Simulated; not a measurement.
# Ag2Hg2As2S6, a composed functional: a self-consistent calculation at fixed positions

Program: an electronic-structure code (development build), plane waves with its own PAW datasets. The cell is strained, with displaced atoms. It was generated, and needn't be a real material.

## Input

Lengths are in Å, energies in eV and positions fractional. Keys for the starting density, mixing and convergence are left out.

```yaml
crystal:
  lattice:
    - [-8.04799, -0.194949, 0.03451]
    - [-1.625525, -5.561888, 2.843658]
    - [-1.340993, 5.584435, 3.019624]
  atoms:
    - { symbol: Ag, position: [0.729546, 0.008949, 0.05731] }
    - { symbol: Ag, position: [0.249994, 0.040687, 0.014951] }
    - { symbol: Hg, position: [0.211967, 0.688488, 0.306205] }
    - { symbol: Hg, position: [0.674712, 0.379304, 0.717429] }
    - { symbol: As, position: [0.73324, 0.653042, 0.341998] }
    - { symbol: As, position: [0.197929, 0.368965, 0.686736] }
    - { symbol: S, position: [0.591134, 0.412514, 0.410757] }
    - { symbol: S, position: [0.090807, 0.422242, 0.398691] }
    - { symbol: S, position: [0.007263, 0.189066, 0.754594] }
    - { symbol: S, position: [0.500325, 0.782882, 0.208438] }
    - { symbol: S, position: [0.571935, 0.038199, 0.770943] }
    - { symbol: S, position: [0.0655, 0.767035, 0.007866] }
kpoints:
  mp_grid: { grid: [3, 4, 4], shift: [0.5, 0.5, 0.5] }
magnetization:
  spin_polarized: false
scf:
  occupations: { method: fermi_dirac, width: 0.0908 }
  lower_state_search: "off"
hamiltonian:
  pseudopotentials: { kind: paw }
  xc: { exchange: rpw86, correlation: pbe }
basis:
  ecutwfc: 420
```

## Result

- Free energy: -58337.5835 eV per cell, -4861.4653 eV per atom (its zero depends on the PAW datasets)
- Energy extrapolated to zero smearing: -58337.5833 eV per cell
- Valence electrons: 144
- k-points at the start of the run: 24
- Spin: not polarised

Electrons near each atom are the smooth valence density's integral over a sphere (radii in Å: Ag 1.40, Hg 1.40, As 1.40, S 1.32). The spheres may overlap, only waves up to 11 Å⁻¹ are summed, and the values aren't ionic charges.

| Atom | Electrons |
|---|---|
| Ag 1 | 18.19 |
| Ag 2 | 18.10 |
| Hg 3 | 18.56 |
| Hg 4 | 18.63 |
| As 5 | 13.94 |
| As 6 | 14.25 |
| S 7 | 5.58 |
| S 8 | 5.50 |
| S 9 | 5.30 |
| S 10 | 5.32 |
| S 11 | 5.30 |
| S 12 | 5.49 |

Long-wave Fourier components of the smooth valence density, as the integral over the cell of the density times exp(-iG·r), in electrons:

| h k l | d, Å | Re | Im |
|---|---|---|---|
| 1 0 0 | 7.156 | -3.17 | -1.01 |
| 0 1 -1 | 5.566 | 1.05 | 4.59 |
| 1 1 0 | 5.379 | 2.19 | -0.06 |
| 1 0 1 | 5.305 | -5.93 | -3.54 |
| 0 0 1 | 5.247 | 9.38 | -6.16 |
| 0 1 0 | 5.110 | -2.58 | -0.85 |
| 1 1 -1 | 4.524 | -6.34 | 2.42 |
| 1 -1 1 | 4.273 | 3.23 | 4.51 |
| 2 1 0 | 3.783 | -9.34 | 12.4 |
| 2 0 1 | 3.681 | -2.78 | 18.8 |
| 1 0 -1 | 3.624 | 4.20 | -0.54 |
| 2 0 0 | 3.578 | -54.1 | -42.0 |
| 1 -1 0 | 3.512 | -5.76 | -3.19 |
| 1 1 1 | 3.281 | 2.17 | 1.79 |

This state isn't known to be the ground state.
